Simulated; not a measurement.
# O4Ga2Ge2, B3LYP: a self-consistent calculation at fixed positions

Program: an electronic-structure code (development build), plane waves with its own PAW datasets. The cell is a known structure type with other elements put in, then strained and with its atoms displaced. It was generated, and needn't be a real material.

## Input

Lengths are in Å, energies in eV and positions fractional. Keys for the starting density, mixing and convergence are left out.

```yaml
crystal:
  lattice:
    - [3.072771, 0.078073, 0.022335]
    - [-1.468772, 2.644595, 0.024709]
    - [0.091635, 0.169964, 12.76631]
  atoms:
    - { symbol: O, position: [0.340622, 0.608264, 0.066508] }
    - { symbol: O, position: [0.68694, 0.348867, 0.571585] }
    - { symbol: O, position: [0.236282, 0.528907, 0.443314] }
    - { symbol: O, position: [0.661017, 0.365197, 0.946426] }
    - { symbol: Ga, position: [0.970343, 0.940199, 0.011498] }
    - { symbol: Ga, position: [0.951857, 0.914622, 0.504895] }
    - { symbol: Ge, position: [0.241081, 0.603082, 0.23455] }
    - { symbol: Ge, position: [0.649082, 0.326901, 0.733754] }
kpoints:
  mp_grid: { grid: [4, 4, 1], shift: [0, 0, 0] }
magnetization:
  spin_polarized: false
scf:
  occupations: { method: gaussian, width: 0.2361 }
hamiltonian:
  pseudopotentials: { kind: paw }
  xc: b3lyp
basis:
  ecutwfc: 420
```

## Result

The hybrid ran on the mesh above. Its free energy and density were then corrected to a 7×7×2 mesh, by adding the change that a BLYP run showed between the two meshes.

- Free energy: -18466.2765 eV per cell, -2308.2846 eV per atom (its zero depends on the PAW datasets)
- Valence electrons: 78
- k-points at the start of the run: 10
- Spin: not polarised

Electrons near each atom are the smooth valence density's integral over a sphere (radii in Å: O 0.95, Ga 1.40, Ge 1.40). The spheres may overlap, only waves up to 11 Å⁻¹ are summed, and the values aren't ionic charges.

| Atom | Electrons |
|---|---|
| O 1 | 5.84 |
| O 2 | 5.88 |
| O 3 | 5.81 |
| O 4 | 5.81 |
| Ga 5 | 13.44 |
| Ga 6 | 13.56 |
| Ge 7 | 12.57 |
| Ge 8 | 12.59 |

Long-wave Fourier components of the smooth valence density, as its integral over the cell times exp(-iG·r), in electrons:

| h k l | d, Å | Re | Im |
|---|---|---|---|
| 0 0 1 | 12.762 | 0.04 | -0.46 |
| 0 0 2 | 6.381 | 14.7 | -8.58 |
| 0 0 3 | 4.254 | 0.71 | -1.20 |
| 0 0 4 | 3.191 | 36.6 | 3.95 |
| 1 0 0 | 2.724 | 5.88 | 2.09 |
| 0 1 0 | 2.680 | -8.85 | 1.71 |
| 1 0 1 | 2.677 | -24.0 | -8.71 |
| 1 0 -1 | 2.650 | 19.4 | 4.80 |
| 0 1 1 | 2.637 | 17.9 | 5.23 |
| 0 1 -1 | 2.609 | -16.1 | -1.48 |
| 1 -1 0 | 2.608 | 1.90 | -4.08 |
| 1 -1 -1 | 2.556 | -18.7 | 0.48 |
| 1 -1 1 | 2.554 | 21.3 | 1.93 |
| 0 0 5 | 2.552 | 0.30 | -2.05 |

This state isn't known to be the ground state.
